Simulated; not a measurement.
# Fe4Li4S8, PBE +U: a self-consistent calculation at fixed positions

Program: an electronic-structure code (development build), plane waves with its own PAW datasets. The cell is a known structure type with other elements put in, at an estimated volume. It was generated, and needn't be a real material.

## Input

Lengths are in Å, energies in eV and positions fractional. Keys for the starting density, mixing and convergence are left out.

```yaml
crystal:
  lattice:
    - [3.70910044, 5.44617133, 0.0]
    - [-3.15195815, 5.44617133, 0.0]
    - [0.09995449, 0.23169708, 6.15332431]
  atoms:
    - { symbol: Fe, position: [0.506, 0.2282, 0.5138], spin: 4.0 }
    - { symbol: Fe, position: [0.494, 0.7718, 0.4862], spin: 4.0 }
    - { symbol: Li, position: [0.03, 0.7181, 0.013] }
    - { symbol: Li, position: [0.97, 0.2819, 0.987] }
    - { symbol: Fe, position: [0.9187, 0.8064, 0.4977], spin: 4.0 }
    - { symbol: Fe, position: [0.0813, 0.1936, 0.5023], spin: 4.0 }
    - { symbol: S, position: [0.1033, 0.4336, 0.7569] }
    - { symbol: S, position: [0.8967, 0.5664, 0.2431] }
    - { symbol: S, position: [0.6638, 0.899, 0.7863] }
    - { symbol: S, position: [0.3362, 0.101, 0.2137] }
    - { symbol: S, position: [0.1349, 0.8809, 0.771] }
    - { symbol: S, position: [0.8651, 0.1191, 0.229] }
    - { symbol: S, position: [0.6979, 0.3757, 0.7441] }
    - { symbol: S, position: [0.3021, 0.6243, 0.2559] }
    - { symbol: Li, position: [0.537, 0.1986, 0.009] }
    - { symbol: Li, position: [0.463, 0.8014, 0.991] }
kpoints:
  mp_grid: { grid: [3, 3, 3], shift: [0.5, 0.5, 0.0] }
magnetization:
  spin_polarized: true
scf:
  occupations: { method: fermi_dirac, width: 0.0133 }
hamiltonian:
  pseudopotentials: { kind: paw }
  xc: pbe
  hubbard:
    projectors: all-electron-ortho-atomic
    sites: [{ species: Fe, l: d, u_eff: 5.68 }]
basis:
  ecutwfc: 420
```

## Result

- Free energy: -25952.1864 eV per cell, -1622.0117 eV per atom (its zero depends on the PAW datasets)
- Energy extrapolated to zero smearing: -25952.1843 eV per cell
- Valence electrons: 124
- k-points at the start of the run: 14
- Spin: collinear
- Total spin moment of the cell: about 12.6 μB

Electrons near each atom are the smooth valence density's integral over a sphere (radii in Å: Fe 1.40, Li 1.40, S 1.32). The spheres may overlap, only waves up to 11 Å⁻¹ are summed, and the values aren't ionic charges. The spin moments are the program's own, from other spheres that don't overlap.

| Atom | Electrons | Spin moment, μB |
|---|---|---|
| Fe 1 | 15.13 | 3.43 |
| Fe 2 | 15.13 | 3.43 |
| Li 3 | 3.95 | 0.01 |
| Li 4 | 3.95 | 0.01 |
| Fe 5 | 15.54 | 3.25 |
| Fe 6 | 15.54 | 3.25 |
| S 7 | 5.42 | -0.14 |
| S 8 | 5.42 | -0.14 |
| S 9 | 5.53 | -0.06 |
| S 10 | 5.53 | -0.06 |
| S 11 | 5.41 | -0.11 |
| S 12 | 5.41 | -0.11 |
| S 13 | 5.31 | -0.20 |
| S 14 | 5.31 | -0.20 |
| Li 15 | 3.48 | 0.00 |
| Li 16 | 3.48 | 0.00 |

Long-wave Fourier components of the smooth valence density, as its integral over the cell times exp(-iG·r), in electrons:

| h k l | d, Å | Re | Im |
|---|---|---|---|
| 0 0 1 | 6.153 | -43.9 | 0.00 |
| 1 0 0 | 5.935 | 2.53 | 0.00 |
| 0 1 0 | 5.671 | 13.5 | 0.00 |
| 1 1 0 | 5.442 | -7.72 | 0.00 |
| 1 0 -1 | 4.203 | 6.68 | 0.00 |
| 0 1 1 | 4.186 | -8.41 | 0.00 |
| 1 1 1 | 4.155 | 3.27 | 0.00 |
| 0 1 -1 | 4.154 | -11.6 | 0.00 |
| 1 1 -1 | 4.003 | 6.63 | 0.00 |
| 1 -1 0 | 3.426 | 4.95 | 0.00 |
| 2 1 0 | 3.276 | -11.7 | 0.00 |
| 1 2 0 | 3.141 | -1.39 | 0.00 |
| 0 0 2 | 3.077 | 31.9 | 0.00 |
| 1 -1 1 | 3.011 | -15.3 | 0.00 |

This state isn't known to be the ground state.
